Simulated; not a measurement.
# AgF2YSi2Rh2, r2SCAN: a self-consistent calculation at fixed positions

Program: an electronic-structure code (development build), plane waves with its own PAW datasets. The cell is a stack of two films. It was generated, and needn't be a real material.

## Input

Lengths are in Å, energies in eV and positions fractional. Keys for the starting density, mixing and convergence are left out.

```yaml
crystal:
  lattice:
    - [3.875315, 0.02699, 0.011236]
    - [-0.899531, 3.613565, 0.005947]
    - [0.026102, 0.021414, 8.925408]
  atoms:
    - { symbol: Ag, position: [0.749966, 0.021105, 0.143331] }
    - { symbol: F, position: [0.418436, 0.349151, 0.210602] }
    - { symbol: F, position: [0.089525, 0.692749, 0.061613] }
    - { symbol: "Y", position: [0.050435, 0.001662, 0.582572] }
    - { symbol: Si, position: [0.553167, 0.50307, 0.737462] }
    - { symbol: Si, position: [0.555361, 0.533405, 0.416033] }
    - { symbol: Rh, position: [0.046742, 0.534669, 0.896994] }
    - { symbol: Rh, position: [0.525299, 0.964968, 0.89268] }
kpoints:
  mp_grid: { grid: [5, 5, 2], shift: [0.5, 0.0, 0.5] }
magnetization:
  spin_polarized: false
scf:
  occupations: { method: fermi_dirac }
  lower_state_search: "off"
hamiltonian:
  pseudopotentials: { kind: paw }
  xc: r2scan
basis:
  ecutwfc: 500
```

## Result

- Free energy: -27185.4406 eV per cell, -3398.1801 eV per atom (its zero depends on the PAW datasets)
- Energy extrapolated to zero smearing: -27185.3603 eV per cell
- Valence electrons: 86
- k-points at the start of the run: 25
- Spin: not polarised

Electrons near each atom are the smooth valence density's integral over a sphere (radii in Å: Ag 1.40, F 0.96, Y 1.40, Si 1.40, Rh 1.40). The spheres may overlap, only waves up to 11 Å⁻¹ are summed, and the values aren't ionic charges.

| Atom | Electrons |
|---|---|
| Ag 1 | 18.21 |
| F 2 | 6.74 |
| F 3 | 7.15 |
| Y 4 | 8.98 |
| Si 5 | 4.02 |
| Si 6 | 3.19 |
| Rh 7 | 18.10 |
| Rh 8 | 17.00 |

Long-wave Fourier components of the smooth valence density, as its integral over the cell times exp(-iG·r), in electrons:

| h k l | d, Å | Re | Im |
|---|---|---|---|
| 0 0 1 | 8.925 | 32.6 | 3.08 |
| 0 0 2 | 4.463 | 4.70 | -0.90 |
| 1 0 0 | 3.767 | 2.33 | 5.93 |
| 0 1 0 | 3.620 | 11.7 | 4.43 |
| 1 0 1 | 3.479 | 7.91 | 9.65 |
| 1 0 -1 | 3.462 | -9.11 | 0.39 |
| 0 1 1 | 3.360 | -5.11 | 2.20 |
| 0 1 -1 | 3.349 | 8.62 | 10.5 |
| 1 -1 0 | 2.983 | -14.6 | 9.83 |
| 0 0 3 | 2.975 | -21.6 | 16.2 |
| 1 0 2 | 2.888 | 18.9 | -9.84 |
| 1 0 -2 | 2.869 | 2.07 | 2.19 |
| 1 -1 1 | 2.831 | -19.7 | -1.99 |
| 1 -1 -1 | 2.828 | -28.2 | 20.1 |

This state isn't known to be the ground state.
